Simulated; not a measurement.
# Se2CrAg, a composed functional: a self-consistent calculation at fixed positions

Program: an electronic-structure code (development build), plane waves with its own PAW datasets. The cell is strained, with displaced atoms. It was generated, and needn't be a real material.

## Input

Lengths are in Å, energies in eV and positions fractional. Keys for the starting density, mixing and convergence are left out.

```yaml
crystal:
  lattice:
    - [3.724432, -0.002306, -0.029747]
    - [-1.864213, 3.172497, 0.014993]
    - [-1.919888, 1.058532, 7.277564]
  atoms:
    - { symbol: Se, position: [0.082897, 0.845727, 0.416274] }
    - { symbol: Cr, position: [0.68807, 0.22594, 0.177554], spin: 3.0 }
    - { symbol: Ag, position: [0.291684, 0.791363, 0.808696] }
    - { symbol: Se, position: [0.031842, 0.030192, 0.01442] }
kpoints:
  mp_grid: { grid: [3, 4, 2], shift: [0, 0, 0] }
magnetization:
  spin_polarized: true
scf:
  occupations: { method: fermi_dirac }
hamiltonian:
  pseudopotentials: { kind: paw }
  xc:
    exchange: pbe
    correlation: pbe
    exx: { coeff: 0.412, omega: 0.166 }
basis:
  ecutwfc: 420
```

## Result

The hybrid ran on the mesh above. Its free energy and density were then corrected to a 6×6×3 mesh, by adding the change that a PBE run showed between the two meshes.

- Free energy: -21916.0189 eV per cell, -5479.0047 eV per atom (its zero depends on the PAW datasets)
- Valence electrons: 65
- k-points at the start of the run: 14
- Spin: collinear
- Total spin moment of the cell: about 3.0 μB

Electrons near each atom are the smooth valence density's integral over a sphere (radii in Å: Se 1.40, Cr 1.40, Ag 1.40). The spheres may overlap, only waves up to 11 Å⁻¹ are summed, and the values aren't ionic charges. The spin moments are the program's own, from other spheres that don't overlap.

| Atom | Electrons | Spin moment, μB |
|---|---|---|
| Se 1 | 14.92 | -0.43 |
| Cr 2 | 13.27 | 3.22 |
| Ag 3 | 18.05 | -0.01 |
| Se 4 | 15.47 | -0.14 |

Long-wave Fourier components of the smooth valence density, as its integral over the cell times exp(-iG·r), in electrons:

| h k l | d, Å | Re | Im |
|---|---|---|---|
| 0 0 1 | 7.262 | 13.8 | -3.99 |
| 0 0 2 | 3.631 | 1.10 | 9.76 |
| 1 -1 -1 | 3.185 | 9.31 | 13.9 |
| 1 0 0 | 3.169 | 13.7 | -11.6 |
| 0 1 0 | 3.138 | 22.2 | 10.2 |
| 1 0 -1 | 3.090 | -16.9 | 7.56 |
| 1 -1 0 | 3.071 | -10.1 | -13.3 |
| 0 1 1 | 3.045 | -8.35 | -11.8 |
| 1 -1 -2 | 2.784 | 17.5 | -1.56 |
| 1 0 1 | 2.749 | 15.0 | -3.40 |
| 0 1 -1 | 2.740 | 21.2 | -6.70 |
| 1 0 -2 | 2.601 | 0.35 | -7.24 |
| 1 -1 1 | 2.569 | -5.28 | 2.94 |
| 0 1 2 | 2.564 | -11.9 | 3.18 |

This state isn't known to be the ground state.
